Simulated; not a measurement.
# HgCo, r2SCAN +U with spin-orbit coupling: a self-consistent calculation at fixed positions

Program: an electronic-structure code (development build), plane waves with its own PAW datasets. The cell is a known structure type with other elements put in, then strained and with its atoms displaced. It was generated, and needn't be a real material.

## Input

Lengths are in Å, energies in eV and positions fractional. Keys for the starting density, mixing and convergence are left out.

```yaml
crystal:
  lattice:
    - [3.014071, 0.005613, -0.004293]
    - [0.005613, 3.026552, 0.000979]
    - [-0.005149, 0.001174, 3.569544]
  atoms:
    - { symbol: Hg, position: [0.979156, 0.997198, 0.013319] }
    - { symbol: Co, position: [0.50286, 0.499435, 0.52681], spin: 3, spin_axis: [-0.00144, 0.00033, 1.0] }
kpoints:
  mp_grid: { grid: [6, 6, 5], shift: [0.0, 0.5, 0.5] }
magnetization:
  noncollinear: true
  spin_orbit: true
scf:
  occupations: { method: fermi_dirac }
hamiltonian:
  pseudopotentials: { kind: paw_fr }
  xc: r2scan
  hubbard:
    projectors: all-electron-ortho-atomic
    sites: [{ species: Co, l: d, u: 5.34, j: 0.47 }]
basis:
  ecutwfc: 500
```

## Result

- Free energy: -18931.4130 eV per cell, -9465.7065 eV per atom (its zero depends on the PAW datasets)
- Energy extrapolated to zero smearing: -18931.4013 eV per cell
- Valence electrons: 37
- k-points at the start of the run: 180
- Spin: spinor wavefunctions
- Total spin moment of the cell: about (0.0, 0.0, 2.0) μB

Electrons near each atom are the smooth valence density's integral over a sphere (radii in Å: Hg 1.40, Co 1.39). The spheres may overlap, only waves up to 11 Å⁻¹ are summed, and the values aren't ionic charges. The spin moments are the program's own, under a smooth weight round each atom that overlaps its neighbours', so an atom can show some of a neighbour's spin and they needn't add up to the total.

| Atom | Electrons | Spin moment (x, y, z), μB |
|---|---|---|
| Hg 1 | 18.73 | 0.00, 0.00, 0.00 |
| Co 2 | 16.35 | 0.00, 0.00, 1.83 |

Eigenvalues of the Hubbard occupation matrices (spin and orbital together):

- Co 2 3d: 0.02 0.04 0.95 0.95 0.96 0.97 0.97 0.98 0.99 0.99

Long-wave Fourier components of the smooth valence density, as its integral over the cell times exp(-iG·r), in electrons:

| h k l | d, Å | Re | Im |
|---|---|---|---|
| 0 0 1 | 3.570 | 0.70 | 1.10 |
| 0 1 0 | 3.026 | -0.07 | 0.18 |
| 1 0 0 | 3.014 | -0.19 | 1.87 |
| 0 1 1 | 2.309 | 20.1 | -2.40 |
| 0 1 -1 | 2.308 | 20.1 | 2.80 |
| 1 0 -1 | 2.306 | 19.9 | 3.63 |
| 1 0 1 | 2.300 | 20.0 | -1.55 |
| 1 1 0 | 2.140 | 18.6 | 1.12 |
| 1 -1 0 | 2.132 | 18.6 | 0.74 |
| 1 1 -1 | 1.837 | -2.37 | 0.16 |
| 1 1 1 | 1.834 | -2.16 | 2.07 |
| 1 -1 -1 | 1.832 | -2.33 | -0.01 |
| 1 -1 1 | 1.828 | -2.15 | 1.89 |
| 0 0 2 | 1.785 | 14.4 | -3.91 |

This state isn't known to be the ground state.
